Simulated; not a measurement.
# Ge2Fe4O8, r2SCAN: a self-consistent calculation at fixed positions

Program: an electronic-structure code (development build), plane waves with its own PAW datasets. The cell is strained, with displaced atoms. It was generated, and needn't be a real material.

## Input

Lengths are in Å, energies in eV and positions fractional. Keys for the starting density, mixing and convergence are left out.

```yaml
crystal:
  lattice:
    - [0.043471, 4.349027, 4.35049]
    - [4.250701, 0.012136, 4.381826]
    - [4.259868, 4.38953, 0.002969]
  atoms:
    - { symbol: Ge, position: [0.123405, 0.12725, 0.115744] }
    - { symbol: Ge, position: [0.874881, 0.883343, 0.877643] }
    - { symbol: Fe, position: [0.508136, 0.492517, 0.531036] }
    - { symbol: Fe, position: [0.994754, 0.496339, 0.496513] }
    - { symbol: Fe, position: [0.496884, 0.515627, 0.985847] }
    - { symbol: Fe, position: [0.504244, 0.987718, 0.488197] }
    - { symbol: O, position: [0.247787, 0.254867, 0.235805] }
    - { symbol: O, position: [0.265844, 0.748511, 0.75711] }
    - { symbol: O, position: [0.257372, 0.238316, 0.753203] }
    - { symbol: O, position: [0.728567, 0.238361, 0.774619] }
    - { symbol: O, position: [0.765101, 0.235455, 0.265325] }
    - { symbol: O, position: [0.735851, 0.763222, 0.759556] }
    - { symbol: O, position: [0.228258, 0.764584, 0.236553] }
    - { symbol: O, position: [0.730873, 0.763373, 0.234769] }
kpoints:
  mp_grid: { grid: [4, 4, 4], shift: [0.5, 0.5, 0.0] }
magnetization:
  spin_polarized: false
scf:
  occupations: { method: fermi_dirac }
  lower_state_search: "off"
hamiltonian:
  pseudopotentials: { kind: paw }
  xc: r2scan
basis:
  ecutwfc: 500
```

## Result

- Free energy: -31090.0614 eV per cell, -2220.7187 eV per atom (its zero depends on the PAW datasets)
- Energy extrapolated to zero smearing: -31090.0394 eV per cell
- Valence electrons: 140
- k-points at the start of the run: 32
- Spin: not polarised

Electrons near each atom are the smooth valence density's integral over a sphere (radii in Å: Ge 1.40, Fe 1.40, O 0.95). The spheres may overlap, only waves up to 11 Å⁻¹ are summed, and the values aren't ionic charges.

| Atom | Electrons |
|---|---|
| Ge 1 | 14.31 |
| Ge 2 | 14.05 |
| Fe 3 | 15.43 |
| Fe 4 | 15.23 |
| Fe 5 | 15.54 |
| Fe 6 | 15.47 |
| O 7 | 5.67 |
| O 8 | 5.70 |
| O 9 | 5.69 |
| O 10 | 5.76 |
| O 11 | 5.70 |
| O 12 | 5.66 |
| O 13 | 5.69 |
| O 14 | 5.73 |

Long-wave Fourier components of the smooth valence density, as the integral over the cell of the density times exp(-iG·r), in electrons:

| h k l | d, Å | Re | Im |
|---|---|---|---|
| 1 1 1 | 5.011 | 11.6 | 5.66 |
| 0 0 1 | 5.005 | -7.86 | 2.89 |
| 0 1 0 | 4.991 | -8.33 | 0.89 |
| 1 0 0 | 4.943 | -12.4 | 1.33 |
| 1 1 0 | 4.364 | 0.37 | -2.00 |
| 1 0 1 | 4.363 | 0.46 | -7.56 |
| 0 1 1 | 4.233 | 1.27 | -2.73 |
| 0 1 -1 | 3.096 | 19.1 | 4.53 |
| 2 1 1 | 3.075 | -19.3 | -7.50 |
| 1 1 2 | 3.057 | -19.5 | -4.60 |
| 1 2 1 | 3.051 | -19.2 | 1.51 |
| 1 0 -1 | 3.026 | 18.5 | 3.00 |
| 1 -1 0 | 3.020 | 18.9 | 3.42 |
| 1 0 2 | 2.635 | -32.9 | 1.51 |

This state isn't known to be the ground state. Spin polarisation was switched off, and a magnetic state may lie much lower.
